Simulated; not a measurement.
# TbCl, r2SCAN: a self-consistent calculation at fixed positions

Program: an electronic-structure code (development build), plane waves with its own PAW datasets. The cell is a known structure type with other elements put in, then strained and with its atoms displaced. It was generated, and needn't be a real material.

## Input

Lengths are in Å, energies in eV and positions fractional. Keys for the starting density, mixing and convergence are left out.

```yaml
crystal:
  lattice:
    - [0.009068, 2.929789, 2.919731]
    - [2.937613, -0.0082, 2.937]
    - [2.921642, 2.931087, 0.007771]
  atoms:
    - { symbol: Tb, position: [0.986858, 0.98993, 0.99727] }
    - { symbol: Cl, position: [0.513307, 0.525774, 0.473837] }
kpoints:
  mp_grid: { grid: [5, 5, 5], shift: [0.5, 0.5, 0.5] }
magnetization:
  spin_polarized: false
scf:
  occupations: { method: fermi_dirac, width: 0.1252 }
  lower_state_search: standard
hamiltonian:
  pseudopotentials: { kind: paw }
  xc: r2scan
basis:
  ecutwfc: 500
```

## Result

- Free energy: -11038.0510 eV per cell, -5519.0255 eV per atom (its zero depends on the PAW datasets)
- Energy extrapolated to zero smearing: -11037.9202 eV per cell
- Valence electrons: 26
- k-points at the start of the run: 63
- Spin: not polarised

Electrons near each atom are the smooth valence density's integral over a sphere (radii in Å: Tb 1.40, Cl 1.28). The spheres may overlap, only waves up to 11 Å⁻¹ are summed, and the values aren't ionic charges.

| Atom | Electrons |
|---|---|
| Tb 1 | 16.88 |
| Cl 2 | 6.30 |

Long-wave Fourier components of the smooth valence density, as its integral over the cell times exp(-iG·r), in electrons:

| h k l | d, Å | Re | Im |
|---|---|---|---|
| 0 1 0 | 3.397 | 8.70 | 1.49 |
| 1 1 1 | 3.384 | 8.50 | 2.41 |
| 0 0 1 | 3.372 | 8.69 | -0.45 |
| 1 0 0 | 3.370 | 8.61 | 1.41 |
| 1 0 1 | 2.934 | 14.8 | 1.41 |
| 0 1 1 | 2.925 | 14.8 | 0.94 |
| 1 1 0 | 2.924 | 14.6 | 0.87 |
| 1 2 1 | 2.077 | 9.52 | 1.44 |
| 0 1 -1 | 2.075 | 9.66 | -0.14 |
| 1 -1 0 | 2.074 | 9.76 | 0.28 |
| 1 1 2 | 2.069 | 9.60 | 1.59 |
| 2 1 1 | 2.068 | 9.45 | 1.71 |
| 1 0 -1 | 2.059 | 9.58 | 0.14 |
| 1 -1 1 | 1.773 | 5.74 | 0.03 |

This state isn't known to be the ground state.
